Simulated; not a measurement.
# O2Bi2F2Y2, PBE: a self-consistent calculation at fixed positions

Program: an electronic-structure code (development build), plane waves with its own PAW datasets. The cell is a known structure type with other elements put in, then strained and with its atoms displaced. It was generated, and needn't be a real material.

## Input

Lengths are in Å, energies in eV and positions fractional. Keys for the starting density, mixing and convergence are left out.

```yaml
crystal:
  lattice:
    - [2.751306, 2.691475, 0.029587]
    - [2.810446, -2.750615, -0.063045]
    - [0.084831, -0.234865, -13.823406]
  atoms:
    - { symbol: O, position: [0.225307, 0.246544, 0.005442] }
    - { symbol: O, position: [0.737602, 0.771411, 0.004176] }
    - { symbol: Bi, position: [0.269048, 0.758871, 0.92082] }
    - { symbol: Bi, position: [0.815246, 0.272681, 0.094288] }
    - { symbol: F, position: [0.278801, 0.292732, 0.510432] }
    - { symbol: F, position: [0.770701, 0.679939, 0.495214] }
    - { symbol: "Y", position: [0.260734, 0.74783, 0.589966] }
    - { symbol: "Y", position: [0.739622, 0.240159, 0.400896] }
kpoints:
  mp_grid: { grid: [5, 5, 2], shift: [0.5, 0.0, 0.5] }
magnetization:
  spin_polarized: false
scf:
  occupations: { method: fermi_dirac, width: 0.051 }
  lower_state_search: "off"
hamiltonian:
  pseudopotentials: { kind: paw }
  xc: pbe
basis:
  ecutwfc: 420
```

## Result

- Free energy: -35240.7549 eV per cell, -4405.0944 eV per atom (its zero depends on the PAW datasets)
- Energy extrapolated to zero smearing: -35240.7277 eV per cell
- Valence electrons: 78
- k-points at the start of the run: 25
- Spin: not polarised

Electrons near each atom are the smooth valence density's integral over a sphere (radii in Å: O 0.95, Bi 1.40, F 0.96, Y 1.40). The spheres may overlap, only waves up to 11 Å⁻¹ are summed, and the values aren't ionic charges.

| Atom | Electrons |
|---|---|
| O 1 | 5.72 |
| O 2 | 5.67 |
| Bi 3 | 12.78 |
| Bi 4 | 12.83 |
| F 5 | 6.77 |
| F 6 | 6.77 |
| Y 7 | 8.84 |
| Y 8 | 8.78 |

Long-wave Fourier components of the smooth valence density, as its integral over the cell times exp(-iG·r), in electrons:

| h k l | d, Å | Re | Im |
|---|---|---|---|
| 0 0 1 | 13.817 | 5.33 | -1.79 |
| 0 0 2 | 6.908 | 43.1 | -1.92 |
| 0 0 3 | 4.606 | -0.02 | 0.10 |
| 0 1 0 | 3.930 | -3.91 | -0.31 |
| 1 0 0 | 3.848 | 1.95 | -0.70 |
| 0 1 1 | 3.813 | -12.6 | 1.32 |
| 0 1 -1 | 3.748 | 20.3 | -0.08 |
| 1 0 -1 | 3.722 | -13.2 | 1.90 |
| 1 0 1 | 3.691 | 20.1 | -3.50 |
| 0 1 2 | 3.465 | -9.25 | 3.88 |
| 0 0 4 | 3.454 | 2.22 | -0.96 |
| 1 0 -2 | 3.384 | -2.66 | 1.73 |
| 0 1 -2 | 3.369 | 2.50 | -0.21 |
| 1 0 2 | 3.339 | 3.62 | -6.08 |

This state isn't known to be the ground state.
